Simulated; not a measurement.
# NiBr3Cs, r2SCAN: a self-consistent calculation at fixed positions

Program: an electronic-structure code (development build), plane waves with its own PAW datasets. The cell is a known structure type with other elements put in, at an estimated volume. It was generated, and needn't be a real material.

## Input

Lengths are in Å, energies in eV and positions fractional. Keys for the starting density, mixing and convergence are left out.

```yaml
crystal:
  lattice:
    - [5.14509524, 0.0, 0.0]
    - [0.0, 5.14509524, 0.0]
    - [0.0, 0.0, 5.14509524]
  atoms:
    - { symbol: Ni, position: [0.0, 0.0, 0.0], spin: 2.0 }
    - { symbol: Br, position: [0.5, 0.0, 0.0] }
    - { symbol: Br, position: [0.0, 0.5, 0.0] }
    - { symbol: Br, position: [0.0, 0.0, 0.5] }
    - { symbol: Cs, position: [0.5, 0.5, 0.5] }
kpoints:
  mp_grid: { grid: [4, 4, 4], shift: [0.5, 0.5, 0.5] }
magnetization:
  spin_polarized: true
scf:
  occupations: { method: fermi_dirac, width: 0.0262 }
hamiltonian:
  pseudopotentials: { kind: paw }
  xc: r2scan
basis:
  ecutwfc: 500
```

## Result

- Free energy: -19915.4783 eV per cell, -3983.0957 eV per atom (its zero depends on the PAW datasets)
- Energy extrapolated to zero smearing: -19915.4783 eV per cell
- Valence electrons: 48
- k-points at the start of the run: 32 (the crystal's symmetry wasn't imposed)
- Spin: collinear
- Total spin moment of the cell: about 2.0 μB

Electrons near each atom are the smooth valence density's integral over a sphere (radii in Å: Ni 1.38, Br 1.40, Cs 1.40). The spheres may overlap, only waves up to 11 Å⁻¹ are summed, and the values aren't ionic charges. The spin moments are the program's own, from other spheres that don't overlap.

| Atom | Electrons | Spin moment, μB |
|---|---|---|
| Ni 1 | 17.04 | 1.63 |
| Br 2 | 6.19 | 0.09 |
| Br 3 | 6.19 | 0.09 |
| Br 4 | 6.19 | 0.09 |
| Cs 5 | 6.67 | 0.00 |

Long-wave Fourier components of the smooth valence density, as the integral over the cell of the density times exp(-iG·r), in electrons:

| h k l | d, Å | Re | Im |
|---|---|---|---|
| 0 0 1 | 5.145 | 15.2 | 0.00 |
| 0 1 0 | 5.145 | 15.2 | 0.00 |
| 1 0 0 | 5.145 | 15.2 | 0.00 |
| 0 1 1 | 3.638 | 14.7 | 0.00 |
| 0 1 -1 | 3.638 | 14.7 | 0.00 |
| 1 0 1 | 3.638 | 14.7 | 0.00 |
| 1 0 -1 | 3.638 | 14.7 | 0.00 |
| 1 1 0 | 3.638 | 14.7 | 0.00 |
| 1 -1 0 | 3.638 | 14.7 | 0.00 |
| 1 1 1 | 2.970 | 1.96 | 0.00 |
| 1 1 -1 | 2.970 | 1.96 | 0.00 |
| 1 -1 1 | 2.970 | 1.96 | 0.00 |
| 1 -1 -1 | 2.970 | 1.96 | 0.00 |
| 0 0 2 | 2.572 | 20.5 | 0.00 |

This state isn't known to be the ground state.
